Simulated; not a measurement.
# O6KClAs4, PBE: a self-consistent calculation at fixed positions

Program: an electronic-structure code (development build), plane waves with its own PAW datasets. The cell matches entry 1538999 of the Crystallography Open Database, at 1.047 times its volume per atom.

## Input

Lengths are in Å, energies in eV and positions fractional. Keys for the starting density, mixing and convergence are left out.

```yaml
crystal:
  lattice:
    - [5.333468, 0.0, 0.0]
    - [-2.666734, 4.618923, 0.0]
    - [0.0, 0.0, 9.017744]
  atoms:
    - { symbol: O, position: [0.5, 0.0, 0.3136] }
    - { symbol: O, position: [0.5, 0.5, 0.3136] }
    - { symbol: O, position: [0.0, 0.5, 0.3136] }
    - { symbol: O, position: [0.0, 0.5, 0.6864] }
    - { symbol: O, position: [0.5, 0.5, 0.6864] }
    - { symbol: O, position: [0.5, 0.0, 0.6864] }
    - { symbol: K, position: [0.0, 0.0, 0.5] }
    - { symbol: Cl, position: [0.0, 0.0, 0.0] }
    - { symbol: As, position: [0.3333, 0.6667, 0.20533] }
    - { symbol: As, position: [0.6666, 0.3333, 0.20533] }
    - { symbol: As, position: [0.3333, 0.6667, 0.79467] }
    - { symbol: As, position: [0.6667, 0.3334, 0.79467] }
kpoints:
  mp_grid: { grid: [4, 4, 2], shift: [0.0, 0.0, 0.5] }
magnetization:
  spin_polarized: false
scf:
  occupations: { method: fermi_dirac }
  lower_state_search: "off"
hamiltonian:
  pseudopotentials: { kind: paw }
  xc: pbe
basis:
  ecutwfc: 420
```

## Result

- Free energy: -25447.5912 eV per cell, -2120.6326 eV per atom (its zero depends on the PAW datasets)
- Energy extrapolated to zero smearing: -25447.5912 eV per cell
- Valence electrons: 112
- k-points at the start of the run: 10
- Spin: not polarised

Electrons near each atom are the smooth valence density's integral over a sphere (radii in Å: O 0.95, K 1.40, Cl 1.28, As 1.40). The spheres may overlap, only waves up to 11 Å⁻¹ are summed, and the values aren't ionic charges.

| Atom | Electrons |
|---|---|
| O 1 | 5.75 |
| O 2 | 5.75 |
| O 3 | 5.75 |
| O 4 | 5.75 |
| O 5 | 5.75 |
| O 6 | 5.75 |
| K 7 | 7.76 |
| Cl 8 | 6.14 |
| As 9 | 14.91 |
| As 10 | 14.91 |
| As 11 | 14.91 |
| As 12 | 14.91 |

Long-wave Fourier components of the smooth valence density, as its integral over the cell times exp(-iG·r), in electrons:

| h k l | d, Å | Re | Im |
|---|---|---|---|
| 0 0 1 | 9.018 | 0.36 | 0.00 |
| 1 0 0 | 4.619 | -22.9 | 0.00 |
| 0 1 0 | 4.619 | -22.9 | 0.00 |
| 1 -1 0 | 4.619 | -22.9 | -0.01 |
| 0 0 2 | 4.509 | -50.6 | 0.00 |
| 1 0 1 | 4.111 | -3.89 | 0.00 |
| 1 0 -1 | 4.111 | -3.88 | -0.01 |
| 0 1 1 | 4.111 | -3.89 | 0.00 |
| 0 1 -1 | 4.111 | -3.88 | 0.01 |
| 1 -1 1 | 4.111 | -3.89 | 0.00 |
| 1 -1 -1 | 4.111 | -3.89 | 0.00 |
| 1 0 2 | 3.227 | 33.0 | 0.01 |
| 1 0 -2 | 3.227 | 33.0 | 0.00 |
| 0 1 2 | 3.227 | 33.0 | -0.01 |

This state isn't known to be the ground state.
